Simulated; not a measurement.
# Pt6Al2P4, a composed functional: a self-consistent calculation at fixed positions

Program: an electronic-structure code (development build), plane waves with its own PAW datasets. The cell is a known structure type with other elements put in, then strained and with its atoms displaced. It was generated, and needn't be a real material.

## Input

Lengths are in Å, energies in eV and positions fractional. Keys for the starting density, mixing and convergence are left out.

```yaml
crystal:
  lattice:
    - [-0.026198, 0.078988, 5.85476]
    - [6.355378, -0.013242, -0.029198]
    - [3.17789, 6.131142, -2.856232]
  atoms:
    - { symbol: Pt, position: [0.283905, 0.515297, 0.009955] }
    - { symbol: Pt, position: [0.744111, 0.530151, 0.970335] }
    - { symbol: Al, position: [0.278028, 0.944302, 0.016846] }
    - { symbol: Al, position: [0.722859, 0.975898, 0.992473] }
    - { symbol: P, position: [0.151536, 0.101219, 0.244844] }
    - { symbol: P, position: [0.882026, 0.904523, 0.787735] }
    - { symbol: P, position: [0.417573, 0.337994, 0.784051] }
    - { symbol: P, position: [0.613631, 0.689854, 0.23558] }
    - { symbol: Pt, position: [0.277259, 0.988751, 0.592156] }
    - { symbol: Pt, position: [0.640695, 0.996111, 0.383521] }
    - { symbol: Pt, position: [0.211213, 0.63225, 0.397565] }
    - { symbol: Pt, position: [0.778949, 0.400994, 0.599321] }
kpoints:
  mp_grid: { grid: [4, 3, 3], shift: [0.5, 0.0, 0.0] }
magnetization:
  spin_polarized: false
scf:
  occupations: { method: gaussian, width: 0.0166 }
  lower_state_search: "off"
hamiltonian:
  pseudopotentials: { kind: paw }
  xc:
    exchange: { pbe: { weight: 1.0, kappa: 0.712, mu: 0.2349 } }
    correlation: { pbe: { weight: 1.0, beta: 0.0766 } }
basis:
  ecutwfc: 420
```

## Result

- Free energy: -79321.4895 eV per cell, -6610.1241 eV per atom (its zero depends on the PAW datasets)
- Energy extrapolated to zero smearing: -79321.4887 eV per cell
- Valence electrons: 134
- k-points at the start of the run: 18
- Spin: not polarised

Electrons near each atom are the smooth valence density's integral over a sphere (radii in Å: Pt 1.40, Al 1.40, P 1.39). The spheres may overlap, only waves up to 11 Å⁻¹ are summed, and the values aren't ionic charges.

| Atom | Electrons |
|---|---|
| Pt 1 | 16.74 |
| Pt 2 | 16.78 |
| Al 3 | 2.47 |
| Al 4 | 2.43 |
| P 5 | 4.66 |
| P 6 | 4.61 |
| P 7 | 4.46 |
| P 8 | 4.90 |
| Pt 9 | 16.85 |
| Pt 10 | 16.72 |
| Pt 11 | 16.71 |
| Pt 12 | 16.72 |

Long-wave Fourier components of the smooth valence density, as its integral over the cell times exp(-iG·r), in electrons:

| h k l | d, Å | Re | Im |
|---|---|---|---|
| 0 0 1 | 6.176 | -13.1 | -0.54 |
| 0 1 0 | 5.660 | -16.4 | 9.41 |
| 0 1 1 | 5.642 | -18.7 | -3.13 |
| 1 0 0 | 5.346 | -11.3 | -2.58 |
| 1 0 -1 | 5.234 | 6.27 | -0.83 |
| 1 -1 -1 | 4.325 | 3.69 | 0.33 |
| 1 1 0 | 4.286 | 4.80 | -4.78 |
| 1 -1 0 | 3.581 | -18.1 | -5.06 |
| 1 1 1 | 3.550 | 18.7 | 9.21 |
| 1 -1 -2 | 3.505 | 15.9 | 1.07 |
| 1 1 -1 | 3.493 | -20.4 | 0.24 |
| 0 1 -1 | 3.462 | -37.0 | 5.76 |
| 0 1 2 | 3.449 | -37.2 | 4.16 |
| 1 0 1 | 3.412 | -5.20 | 6.86 |

This state isn't known to be the ground state.
